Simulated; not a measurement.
# TmMn6Ge6, r2SCAN: a self-consistent calculation at fixed positions

Program: an electronic-structure code (development build), plane waves with its own PAW datasets. The cell is a known structure type with other elements put in, then strained and with its atoms displaced. It was generated, and needn't be a real material.

## Input

Lengths are in Å, energies in eV and positions fractional. Keys for the starting density, mixing and convergence are left out.

```yaml
crystal:
  lattice:
    - [5.110988, -0.021117, 0.018316]
    - [-2.573782, 4.463567, -0.017681]
    - [0.028592, -0.015363, 8.066404]
  atoms:
    - { symbol: Tm, position: [0.939675, 0.938619, 0.001246] }
    - { symbol: Mn, position: [0.545628, 0.029677, 0.203273] }
    - { symbol: Mn, position: [0.514301, 0.494373, 0.233031] }
    - { symbol: Mn, position: [0.989629, 0.503689, 0.242707] }
    - { symbol: Mn, position: [0.022147, 0.515828, 0.709058] }
    - { symbol: Mn, position: [0.488894, 0.5528, 0.726934] }
    - { symbol: Mn, position: [0.512162, 0.054957, 0.74666] }
    - { symbol: Ge, position: [0.326012, 0.665562, 0.487398] }
    - { symbol: Ge, position: [0.669744, 0.341913, 0.504969] }
    - { symbol: Ge, position: [0.406135, 0.692757, 0.97506] }
    - { symbol: Ge, position: [0.737952, 0.373905, 0.980409] }
    - { symbol: Ge, position: [0.989549, 0.960166, 0.346338] }
    - { symbol: Ge, position: [0.042204, 0.991042, 0.680244] }
kpoints:
  mp_grid: { grid: [4, 4, 3], shift: [0.0, 0.0, 0.0] }
magnetization:
  spin_polarized: false
scf:
  occupations: { method: fermi_dirac }
  lower_state_search: standard
hamiltonian:
  pseudopotentials: { kind: paw }
  xc: r2scan
basis:
  ecutwfc: 500
```

## Result

- Free energy: -62158.5797 eV per cell, -4781.4292 eV per atom (its zero depends on the PAW datasets)
- Energy extrapolated to zero smearing: -62158.1989 eV per cell
- Valence electrons: 197
- k-points at the start of the run: 26
- Spin: not polarised

Electrons near each atom are the smooth valence density's integral over a sphere (radii in Å: Tm 1.40, Mn 1.40, Ge 1.40). The spheres may overlap, only waves up to 11 Å⁻¹ are summed, and the values aren't ionic charges.

| Atom | Electrons |
|---|---|
| Tm 1 | 21.34 |
| Mn 2 | 14.85 |
| Mn 3 | 14.87 |
| Mn 4 | 14.91 |
| Mn 5 | 15.23 |
| Mn 6 | 15.16 |
| Mn 7 | 15.05 |
| Ge 8 | 13.32 |
| Ge 9 | 13.32 |
| Ge 10 | 13.57 |
| Ge 11 | 13.49 |
| Ge 12 | 13.02 |
| Ge 13 | 13.29 |

Long-wave Fourier components of the smooth valence density, as its integral over the cell times exp(-iG·r), in electrons:

| h k l | d, Å | Re | Im |
|---|---|---|---|
| 0 0 1 | 8.066 | 8.61 | 4.07 |
| 0 1 0 | 4.453 | -9.37 | 12.2 |
| 1 -1 0 | 4.449 | -6.20 | -3.15 |
| 1 0 0 | 4.417 | -5.71 | 13.6 |
| 0 0 2 | 4.033 | -17.5 | -11.6 |
| 1 -1 1 | 3.909 | 6.29 | 3.39 |
| 0 1 -1 | 3.905 | 13.1 | 4.85 |
| 0 1 1 | 3.892 | 10.9 | 6.57 |
| 1 -1 -1 | 3.882 | 9.16 | 5.98 |
| 1 0 1 | 3.881 | 9.69 | 11.9 |
| 1 0 -1 | 3.867 | -7.15 | 16.4 |
| 1 -1 2 | 3.000 | 5.33 | 10.1 |
| 0 1 -2 | 2.995 | 10.4 | 4.99 |
| 1 0 2 | 2.985 | 7.12 | 12.3 |

This state isn't known to be the ground state.
